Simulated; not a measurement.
# O, PBE: a self-consistent calculation at fixed positions

Program: an electronic-structure code (development build), plane waves with its own PAW datasets. The system is an isolated atom, molecule or cluster in a periodic box.

## Input

Lengths are in Å, energies in eV and positions fractional. Keys for the starting density, mixing and convergence are left out.

```yaml
crystal:
  lattice:
    - [8.95736, 0.0, 0.0]
    - [0.0, 9.063998, 0.0]
    - [0.0, 0.0, 5.51217]
  atoms:
    - { symbol: O, position: [0.159147, 0.284475, 0.734986] }
kpoints:
  mp_grid: { grid: [1, 1, 1], shift: [0.0, 0.0, 0.0] }
magnetization:
  spin_polarized: false
scf:
  occupations: { method: fermi_dirac }
  lower_state_search: "off"
hamiltonian:
  pseudopotentials: { kind: paw }
  xc: pbe
basis:
  ecutwfc: 420
```

## Result

- Free energy: -560.3303 eV per cell, -560.3303 eV per atom (its zero depends on the PAW datasets)
- Energy extrapolated to zero smearing: -560.1393 eV per cell
- Valence electrons: 6
- k-points at the start of the run: 1
- Spin: not polarised

Electrons near each atom are the smooth valence density's integral over a sphere (radii in Å: O 0.95). The spheres may overlap, only waves up to 11 Å⁻¹ are summed, and the values aren't ionic charges.

| Atom | Electrons |
|---|---|
| O 1 | 5.00 |

Long-wave Fourier components of the smooth valence density, as its integral over the cell times exp(-iG·r), in electrons:

| h k l | d, Å | Re | Im |
|---|---|---|---|
| 0 1 0 | 9.064 | -1.23 | -5.61 |
| 1 0 0 | 8.957 | 3.10 | -4.83 |
| 1 1 0 | 6.371 | -5.16 | -1.91 |
| 1 -1 0 | 6.371 | 3.88 | 3.90 |
| 0 0 1 | 5.512 | -0.50 | 5.33 |
| 0 1 1 | 4.710 | 5.10 | -0.63 |
| 0 1 -1 | 4.710 | -4.89 | 1.57 |
| 1 0 1 | 4.694 | 4.04 | 3.17 |
| 1 0 -1 | 4.694 | -4.56 | -2.36 |
| 0 2 0 | 4.532 | -4.61 | 2.13 |
| 2 0 0 | 4.479 | -2.10 | -4.60 |
| 1 1 1 | 4.169 | 2.14 | -4.44 |
| 1 1 -1 | 4.169 | -1.27 | 4.77 |
| 1 -1 1 | 4.169 | -3.81 | 3.14 |

This state isn't known to be the ground state.
